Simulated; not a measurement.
# O6Sr2MoCo, PBE: a self-consistent calculation at fixed positions

Program: an electronic-structure code (development build), plane waves with its own PAW datasets. The cell is a known structure type with other elements put in, at an estimated volume. It was generated, and needn't be a real material.

## Input

Lengths are in Å, energies in eV and positions fractional. Keys for the starting density, mixing and convergence are left out.

```yaml
crystal:
  lattice:
    - [0.0, 3.91152, 3.91152]
    - [3.91152, 0.0, 3.91152]
    - [3.91152, 3.91152, 0.0]
  atoms:
    - { symbol: O, position: [0.7386, 0.2614, 0.2614] }
    - { symbol: O, position: [0.2614, 0.7386, 0.2614] }
    - { symbol: O, position: [0.2614, 0.7386, 0.7386] }
    - { symbol: O, position: [0.7386, 0.2614, 0.7386] }
    - { symbol: O, position: [0.2614, 0.2614, 0.7386] }
    - { symbol: O, position: [0.7386, 0.7386, 0.2614] }
    - { symbol: Sr, position: [0.25, 0.25, 0.25] }
    - { symbol: Sr, position: [0.75, 0.75, 0.75] }
    - { symbol: Mo, position: [0.5, 0.5, 0.5] }
    - { symbol: Co, position: [0.0, 0.0, 0.0] }
kpoints:
  mp_grid: { grid: [4, 4, 4], shift: [0.0, 0.0, 0.0] }
magnetization:
  spin_polarized: false
scf:
  occupations: { method: fermi_dirac }
  lower_state_search: "off"
hamiltonian:
  pseudopotentials: { kind: paw }
  xc: pbe
basis:
  ecutwfc: 420
```

## Result

- Free energy: -20581.7661 eV per cell, -2058.1766 eV per atom (its zero depends on the PAW datasets)
- Energy extrapolated to zero smearing: -20581.6996 eV per cell
- Valence electrons: 87
- k-points at the start of the run: 8
- Spin: not polarised

Electrons near each atom are the smooth valence density's integral over a sphere (radii in Å: O 0.95, Sr 1.40, Mo 1.40, Co 1.39). The spheres may overlap, only waves up to 11 Å⁻¹ are summed, and the values aren't ionic charges.

| Atom | Electrons |
|---|---|
| O 1 | 5.76 |
| O 2 | 5.76 |
| O 3 | 5.76 |
| O 4 | 5.76 |
| O 5 | 5.76 |
| O 6 | 5.76 |
| Sr 7 | 8.03 |
| Sr 8 | 8.03 |
| Mo 9 | 14.40 |
| Co 10 | 16.92 |

Long-wave Fourier components of the smooth valence density, as its integral over the cell times exp(-iG·r), in electrons:

| h k l | d, Å | Re | Im |
|---|---|---|---|
| 0 1 0 | 4.517 | 2.03 | 0.00 |
| 1 0 0 | 4.517 | 2.03 | 0.00 |
| 1 1 1 | 4.517 | 2.03 | 0.00 |
| 0 0 1 | 4.517 | 2.03 | 0.00 |
| 0 1 1 | 3.912 | 21.6 | 0.00 |
| 1 0 1 | 3.912 | 21.6 | 0.00 |
| 1 1 0 | 3.912 | 21.6 | 0.00 |
| 0 1 -1 | 2.766 | 18.9 | 0.00 |
| 1 0 -1 | 2.766 | 18.9 | 0.00 |
| 1 1 2 | 2.766 | 18.9 | 0.00 |
| 1 2 1 | 2.766 | 18.9 | 0.00 |
| 1 -1 0 | 2.766 | 18.9 | 0.00 |
| 2 1 1 | 2.766 | 18.9 | 0.00 |
| 0 1 2 | 2.359 | 5.78 | 0.00 |

This state isn't known to be the ground state.
